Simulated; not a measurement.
# Si2Mo2Os, a composed functional: a self-consistent calculation at fixed positions

Program: an electronic-structure code (development build), plane waves with its own PAW datasets. The cell is a known structure type with other elements put in, at an estimated volume. It was generated, and needn't be a real material.

## Input

Lengths are in Å, energies in eV and positions fractional. Keys for the starting density, mixing and convergence are left out.

```yaml
crystal:
  lattice:
    - [0.0, 3.924212, 0.0]
    - [3.924212, 0.0, 0.0]
    - [1.962106, 1.962106, -4.666971]
  atoms:
    - { symbol: Si, position: [0.3708, 0.3708, 0.2584] }
    - { symbol: Si, position: [0.6292, 0.6292, 0.7416] }
    - { symbol: Mo, position: [0.25, 0.75, 0.5] }
    - { symbol: Mo, position: [0.75, 0.25, 0.5] }
    - { symbol: Os, position: [0.0, 0.0, 0.0] }
kpoints:
  mp_grid: { grid: [5, 5, 4], shift: [0.0, 0.0, 0.0] }
magnetization:
  spin_polarized: false
scf:
  occupations: { method: gaussian, width: 0.2435 }
  lower_state_search: "off"
hamiltonian:
  pseudopotentials: { kind: paw }
  xc: { exchange: b88, correlation: pbe }
basis:
  ecutwfc: 420
```

## Result

- Free energy: -22638.2585 eV per cell, -4527.6517 eV per atom (its zero depends on the PAW datasets)
- Energy extrapolated to zero smearing: -22638.1721 eV per cell
- Valence electrons: 52
- k-points at the start of the run: 33
- Spin: not polarised

Electrons near each atom are the smooth valence density's integral over a sphere (radii in Å: Si 1.40, Mo 1.40, Os 1.40). The spheres may overlap, only waves up to 11 Å⁻¹ are summed, and the values aren't ionic charges.

| Atom | Electrons |
|---|---|
| Si 1 | 4.57 |
| Si 2 | 4.57 |
| Mo 3 | 13.46 |
| Mo 4 | 13.46 |
| Os 5 | 14.49 |

Long-wave Fourier components of the smooth valence density, as its integral over the cell times exp(-iG·r), in electrons:

| h k l | d, Å | Re | Im |
|---|---|---|---|
| 0 0 1 | 4.667 | -9.50 | 0.00 |
| 0 1 0 | 3.618 | 8.38 | 0.00 |
| 0 1 1 | 3.618 | 8.38 | 0.00 |
| 1 0 0 | 3.618 | 8.38 | 0.00 |
| 1 0 1 | 3.618 | 8.38 | 0.00 |
| 1 1 1 | 2.775 | -4.16 | 0.00 |
| 1 -1 0 | 2.775 | -4.16 | 0.00 |
| 0 1 2 | 2.438 | 7.98 | 0.00 |
| 0 1 -1 | 2.438 | 7.98 | 0.00 |
| 1 0 2 | 2.438 | 7.98 | 0.00 |
| 1 0 -1 | 2.438 | 7.98 | 0.00 |
| 1 1 0 | 2.385 | 18.2 | 0.00 |
| 1 1 2 | 2.385 | 18.2 | 0.00 |
| 1 -1 1 | 2.385 | 18.2 | 0.00 |

This state isn't known to be the ground state.
